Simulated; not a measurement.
# Ba2I2F2, a composed functional: a self-consistent calculation at fixed positions

Program: an electronic-structure code (development build), plane waves with its own PAW datasets. The cell is strained, with displaced atoms. It was generated, and needn't be a real material.

## Input

Lengths are in Å, energies in eV and positions fractional. Keys for the starting density, mixing and convergence are left out.

```yaml
crystal:
  lattice:
    - [4.746211, -0.004765, -0.002112]
    - [-0.004765, 4.743734, -0.000187]
    - [-0.003613, -0.000321, 8.126165]
  atoms:
    - { symbol: Ba, position: [0.224683, 0.243664, 0.150579] }
    - { symbol: Ba, position: [0.663584, 0.745287, 0.80337] }
    - { symbol: I, position: [0.288975, 0.222885, 0.66066] }
    - { symbol: I, position: [0.813322, 0.763096, 0.356295] }
    - { symbol: F, position: [0.719696, 0.222484, 0.000988] }
    - { symbol: F, position: [0.284263, 0.757723, 0.007808] }
kpoints:
  mp_grid: { grid: [4, 4, 3], shift: [0.5, 0.0, 0.5] }
magnetization:
  spin_polarized: false
scf:
  occupations: { method: fermi_dirac }
  lower_state_search: "off"
hamiltonian:
  pseudopotentials: { kind: paw }
  xc: { exchange: r2scan, correlation: pbe }
basis:
  ecutwfc: 500
```

## Result

- Free energy: -28615.3366 eV per cell, -4769.2228 eV per atom (its zero depends on the PAW datasets)
- Energy extrapolated to zero smearing: -28615.3366 eV per cell
- Valence electrons: 68
- k-points at the start of the run: 24
- Spin: not polarised

Electrons near each atom are the smooth valence density's integral over a sphere (radii in Å: Ba 1.40, I 1.40, F 0.96). The spheres may overlap, only waves up to 11 Å⁻¹ are summed, and the values aren't ionic charges.

| Atom | Electrons |
|---|---|
| Ba 1 | 7.32 |
| Ba 2 | 7.36 |
| I 3 | 15.20 |
| I 4 | 15.15 |
| F 5 | 6.74 |
| F 6 | 6.75 |

Long-wave Fourier components of the smooth valence density, as the integral over the cell of the density times exp(-iG·r), in electrons:

| h k l | d, Å | Re | Im |
|---|---|---|---|
| 0 0 1 | 8.126 | 3.13 | 1.65 |
| 1 0 0 | 4.746 | -2.86 | -1.37 |
| 0 1 0 | 4.744 | 4.94 | 0.25 |
| 1 0 -1 | 4.100 | -15.2 | 7.48 |
| 0 1 -1 | 4.097 | -11.8 | -3.16 |
| 1 0 1 | 4.097 | 6.44 | -11.9 |
| 0 1 1 | 4.097 | 11.2 | -1.83 |
| 0 0 2 | 4.063 | -1.67 | -1.50 |
| 1 -1 0 | 3.359 | 16.7 | -4.55 |
| 1 1 0 | 3.352 | -17.2 | 3.48 |
| 1 -1 -1 | 3.104 | -19.1 | 5.24 |
| 1 -1 1 | 3.103 | -19.5 | 6.64 |
| 1 1 -1 | 3.099 | 14.6 | -2.05 |
| 1 1 1 | 3.098 | 23.2 | -5.80 |

This state isn't known to be the ground state.
